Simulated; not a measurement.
# Sc2Cd6, ωPBEh: a self-consistent calculation at fixed positions

Program: an electronic-structure code (development build), plane waves with its own PAW datasets. The cell is strained, with displaced atoms. It was generated, and needn't be a real material.

## Input

Lengths are in Å, energies in eV and positions fractional. Keys for the starting density, mixing and convergence are left out.

```yaml
crystal:
  lattice:
    - [3.125488, 5.433781, 0.007254]
    - [-3.072245, 5.403041, -0.03253]
    - [0.030501, -0.011188, 4.761023]
  atoms:
    - { symbol: Sc, position: [0.343169, 0.325011, 0.256377] }
    - { symbol: Sc, position: [0.669538, 0.667601, 0.752449] }
    - { symbol: Cd, position: [0.825435, 0.841508, 0.240103] }
    - { symbol: Cd, position: [0.189268, 0.652933, 0.753467] }
    - { symbol: Cd, position: [0.342581, 0.822431, 0.263523] }
    - { symbol: Cd, position: [0.17907, 0.173436, 0.740189] }
    - { symbol: Cd, position: [0.827669, 0.322399, 0.231998] }
    - { symbol: Cd, position: [0.665183, 0.172161, 0.746604] }
kpoints:
  mp_grid: { grid: [2, 2, 2], shift: [0, 0, 0] }
magnetization:
  spin_polarized: false
scf:
  occupations: { method: fermi_dirac }
hamiltonian:
  pseudopotentials: { kind: paw }
  xc: wpbeh
basis:
  ecutwfc: 420
```

## Result

The hybrid ran on the mesh above. Its free energy and density were then corrected to a 4×4×4 mesh, by adding the change that a PBE run showed between the two meshes.

- Free energy: -53807.3536 eV per cell, -6725.9192 eV per atom (its zero depends on the PAW datasets)
- Valence electrons: 142
- k-points at the start of the run: 8
- Spin: not polarised

Electrons near each atom are the smooth valence density's integral over a sphere (radii in Å: Sc 1.40, Cd 1.40). The spheres may overlap, only waves up to 11 Å⁻¹ are summed, and the values aren't ionic charges.

| Atom | Electrons |
|---|---|
| Sc 1 | 9.48 |
| Sc 2 | 9.45 |
| Cd 3 | 18.88 |
| Cd 4 | 18.88 |
| Cd 5 | 18.89 |
| Cd 6 | 18.88 |
| Cd 7 | 18.88 |
| Cd 8 | 18.92 |

Long-wave Fourier components of the smooth valence density, as its integral over the cell times exp(-iG·r), in electrons:

| h k l | d, Å | Re | Im |
|---|---|---|---|
| 1 1 0 | 5.418 | 9.57 | 1.68 |
| 1 0 0 | 5.403 | 2.39 | -0.18 |
| 0 1 0 | 5.357 | 7.27 | -2.12 |
| 0 0 1 | 4.761 | 0.28 | 0.16 |
| 1 0 1 | 3.588 | 18.2 | 3.30 |
| 1 1 -1 | 3.585 | 13.5 | 2.98 |
| 0 1 -1 | 3.583 | -15.7 | 2.91 |
| 1 1 1 | 3.568 | -12.4 | -1.13 |
| 1 0 -1 | 3.556 | -14.3 | 4.67 |
| 0 1 1 | 3.535 | 12.6 | -3.19 |
| 2 1 0 | 3.134 | -15.0 | 1.43 |
| 1 2 0 | 3.107 | -14.5 | 0.52 |
| 1 -1 0 | 3.099 | -14.5 | 4.80 |
| 2 2 0 | 2.709 | -35.8 | 1.12 |

This state isn't known to be the ground state.
